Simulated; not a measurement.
# HF3Fe, r2SCANh: a self-consistent calculation at fixed positions

Program: an electronic-structure code (development build), plane waves with its own PAW datasets. The cell is a known structure type with other elements put in, at an estimated volume. It was generated, and needn't be a real material.

## Input

Lengths are in Å, energies in eV and positions fractional. Keys for the starting density, mixing and convergence are left out.

```yaml
crystal:
  lattice:
    - [3.474884, 0.0, 0.0]
    - [0.0, 3.474884, 0.0]
    - [0.0, 0.0, 3.474884]
  atoms:
    - { symbol: H, position: [0.0, 0.0, 0.0] }
    - { symbol: F, position: [0.5, 0.5, 0.0] }
    - { symbol: F, position: [0.0, 0.5, 0.5] }
    - { symbol: F, position: [0.5, 0.0, 0.5] }
    - { symbol: Fe, position: [0.5, 0.5, 0.5], spin: 4.0 }
kpoints:
  mp_grid: { grid: [5, 5, 5], shift: [0, 0, 0] }
magnetization:
  spin_polarized: true
scf:
  occupations: { method: fermi_dirac }
hamiltonian:
  pseudopotentials: { kind: paw }
  xc: r2scanh
basis:
  ecutwfc: 500
```

## Result

- Free energy: -6926.5494 eV per cell, -1385.3099 eV per atom (its zero depends on the PAW datasets)
- Energy extrapolated to zero smearing: -6926.5492 eV per cell
- Valence electrons: 38
- k-points at the start of the run: 10
- Spin: collinear
- Total spin moment of the cell: about 6.0 μB

Electrons near each atom are the smooth valence density's integral over a sphere (radii in Å: H 0.66, F 0.96, Fe 1.40). The spheres may overlap, only waves up to 11 Å⁻¹ are summed, and the values aren't ionic charges. The spin moments are the program's own, from other spheres that don't overlap.

| Atom | Electrons | Spin moment, μB |
|---|---|---|
| H 1 | 0.50 | 0.80 |
| F 2 | 6.97 | 0.23 |
| F 3 | 6.97 | 0.23 |
| F 4 | 6.97 | 0.23 |
| Fe 5 | 18.87 | 3.93 |

Long-wave Fourier components of the smooth valence density, as its integral over the cell times exp(-iG·r), in electrons:

| h k l | d, Å | Re | Im |
|---|---|---|---|
| 0 0 1 | 3.475 | -17.1 | 0.00 |
| 0 1 0 | 3.475 | -17.1 | 0.00 |
| 1 0 0 | 3.475 | -17.1 | 0.00 |
| 0 1 1 | 2.457 | 5.48 | 0.00 |
| 0 1 -1 | 2.457 | 5.48 | 0.00 |
| 1 0 1 | 2.457 | 5.48 | 0.00 |
| 1 0 -1 | 2.457 | 5.48 | 0.00 |
| 1 1 0 | 2.457 | 5.48 | 0.00 |
| 1 -1 0 | 2.457 | 5.48 | 0.00 |
| 1 1 1 | 2.006 | 4.15 | 0.00 |
| 1 1 -1 | 2.006 | 4.15 | 0.00 |
| 1 -1 1 | 2.006 | 4.15 | 0.00 |
| 1 -1 -1 | 2.006 | 4.15 | 0.00 |
| 0 0 2 | 1.737 | 17.8 | 0.00 |

This state isn't known to be the ground state. A hybrid can settle in a wrong state on a partly filled d or f shell, so these values are doubtful.
